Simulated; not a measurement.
# Os2Si2Rb, PBE with spin-orbit coupling: a self-consistent calculation at fixed positions

Program: an electronic-structure code (development build), plane waves with its own PAW datasets. The cell is a known structure type with other elements put in, then strained and with its atoms displaced. It was generated, and needn't be a real material.

## Input

Lengths are in Å, energies in eV and positions fractional. Keys for the starting density, mixing and convergence are left out.

```yaml
crystal:
  lattice:
    - [-0.056838, 4.366683, -0.091861]
    - [4.279639, -0.056838, 0.063448]
    - [2.036374, 2.263547, -5.302437]
  atoms:
    - { symbol: Os, position: [0.786055, 0.282936, 0.469212] }
    - { symbol: Os, position: [0.236439, 0.755004, 0.51454] }
    - { symbol: Si, position: [0.39765, 0.40109, 0.223872] }
    - { symbol: Si, position: [0.637765, 0.63792, 0.752546] }
    - { symbol: Rb, position: [0.953337, 0.002544, 0.003765] }
kpoints:
  mp_grid: { grid: [5, 5, 4], shift: [0.5, 0.0, 0.0] }
magnetization:
  noncollinear: true
  spin_orbit: true
scf:
  occupations: { method: fermi_dirac }
hamiltonian:
  pseudopotentials: { kind: paw_fr }
  xc: pbe
basis:
  ecutwfc: 420
```

## Result

- Free energy: -27365.2809 eV per cell, -5473.0562 eV per atom (its zero depends on the PAW datasets)
- Energy extrapolated to zero smearing: -27365.2279 eV per cell
- Valence electrons: 49
- k-points at the start of the run: 51
- Spin: spinor wavefunctions, with every site's spin moment under 0.01 μB

Electrons near each atom are the smooth valence density's integral over a sphere (radii in Å: Os 1.40, Si 1.40, Rb 1.40). The spheres may overlap, only waves up to 11 Å⁻¹ are summed, and the values aren't ionic charges.

| Atom | Electrons |
|---|---|
| Os 1 | 14.68 |
| Os 2 | 14.69 |
| Si 3 | 3.53 |
| Si 4 | 3.57 |
| Rb 5 | 7.60 |

Long-wave Fourier components of the smooth valence density, as its integral over the cell times exp(-iG·r), in electrons:

| h k l | d, Å | Re | Im |
|---|---|---|---|
| 0 0 1 | 5.283 | -18.9 | -1.46 |
| 1 0 1 | 4.092 | 2.22 | 1.65 |
| 0 1 0 | 4.004 | 0.77 | 0.50 |
| 1 0 0 | 3.975 | 6.20 | 1.68 |
| 0 1 1 | 3.926 | 1.51 | 0.00 |
| 1 -1 0 | 3.094 | -12.2 | 0.42 |
| 1 1 1 | 3.016 | -11.7 | 3.19 |
| 1 0 2 | 2.797 | 2.60 | 0.89 |
| 0 1 -1 | 2.757 | 8.39 | -0.82 |
| 1 -1 1 | 2.729 | 19.8 | 2.66 |
| 1 0 -1 | 2.687 | -0.33 | 1.49 |
| 0 1 2 | 2.682 | 7.55 | -0.24 |
| 0 0 2 | 2.642 | 16.9 | 1.15 |
| 1 1 2 | 2.629 | 18.9 | -0.59 |

This state isn't known to be the ground state.
